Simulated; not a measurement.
# N6KTl2Mo, a composed functional: a self-consistent calculation at fixed positions

Program: an electronic-structure code (development build), plane waves with its own PAW datasets. The cell is a known structure type with other elements put in, at an estimated volume. It was generated, and needn't be a real material.

## Input

Lengths are in Å, energies in eV and positions fractional. Keys for the starting density, mixing and convergence are left out.

```yaml
crystal:
  lattice:
    - [0.0, 4.39373576, 4.39373576]
    - [4.39373576, 0.0, 4.39373576]
    - [4.39373576, 4.39373576, 0.0]
  atoms:
    - { symbol: "N", position: [0.773, 0.227, 0.227] }
    - { symbol: "N", position: [0.227, 0.773, 0.227] }
    - { symbol: "N", position: [0.227, 0.773, 0.773] }
    - { symbol: "N", position: [0.773, 0.227, 0.773] }
    - { symbol: "N", position: [0.227, 0.227, 0.773] }
    - { symbol: "N", position: [0.773, 0.773, 0.227] }
    - { symbol: K, position: [0.5, 0.5, 0.5] }
    - { symbol: Tl, position: [0.25, 0.25, 0.25] }
    - { symbol: Tl, position: [0.75, 0.75, 0.75] }
    - { symbol: Mo, position: [0.0, 0.0, 0.0] }
kpoints:
  mp_grid: { grid: [4, 4, 4], shift: [0.0, 0.0, 0.0] }
magnetization:
  spin_polarized: false
scf:
  occupations: { method: cold, width: 0.0148 }
  lower_state_search: "off"
hamiltonian:
  pseudopotentials: { kind: paw }
  xc: { exchange: { rpbe: 0.4, slater: 0.6 }, correlation: lda }
basis:
  ecutwfc: 420
```

## Result

- Free energy: -31322.3871 eV per cell, -3132.2387 eV per atom (its zero depends on the PAW datasets)
- Energy extrapolated to zero smearing: -31322.3863 eV per cell
- Valence electrons: 79
- k-points at the start of the run: 8
- Spin: not polarised

Electrons near each atom are the smooth valence density's integral over a sphere (radii in Å: N 1.02, K 1.40, Tl 1.40, Mo 1.40). The spheres may overlap, only waves up to 11 Å⁻¹ are summed, and the values aren't ionic charges.

| Atom | Electrons |
|---|---|
| N 1 | 4.48 |
| N 2 | 4.48 |
| N 3 | 4.48 |
| N 4 | 4.48 |
| N 5 | 4.48 |
| N 6 | 4.48 |
| K 7 | 8.19 |
| Tl 8 | 11.07 |
| Tl 9 | 11.07 |
| Mo 10 | 13.47 |

Long-wave Fourier components of the smooth valence density, as its integral over the cell times exp(-iG·r), in electrons:

| h k l | d, Å | Re | Im |
|---|---|---|---|
| 0 0 1 | 5.073 | 7.53 | 0.00 |
| 0 1 0 | 5.073 | 7.53 | 0.00 |
| 1 0 0 | 5.073 | 7.53 | 0.00 |
| 1 1 1 | 5.073 | 7.53 | 0.00 |
| 0 1 1 | 4.394 | 6.88 | 0.00 |
| 1 0 1 | 4.394 | 6.88 | 0.00 |
| 1 1 0 | 4.394 | 6.88 | 0.00 |
| 0 1 -1 | 3.107 | 21.1 | 0.00 |
| 1 0 -1 | 3.107 | 21.1 | 0.00 |
| 1 1 2 | 3.107 | 21.1 | 0.00 |
| 1 2 1 | 3.107 | 21.1 | 0.00 |
| 1 -1 0 | 3.107 | 21.1 | 0.00 |
| 2 1 1 | 3.107 | 21.1 | 0.00 |
| 0 1 2 | 2.650 | 1.32 | 0.00 |

This state isn't known to be the ground state.
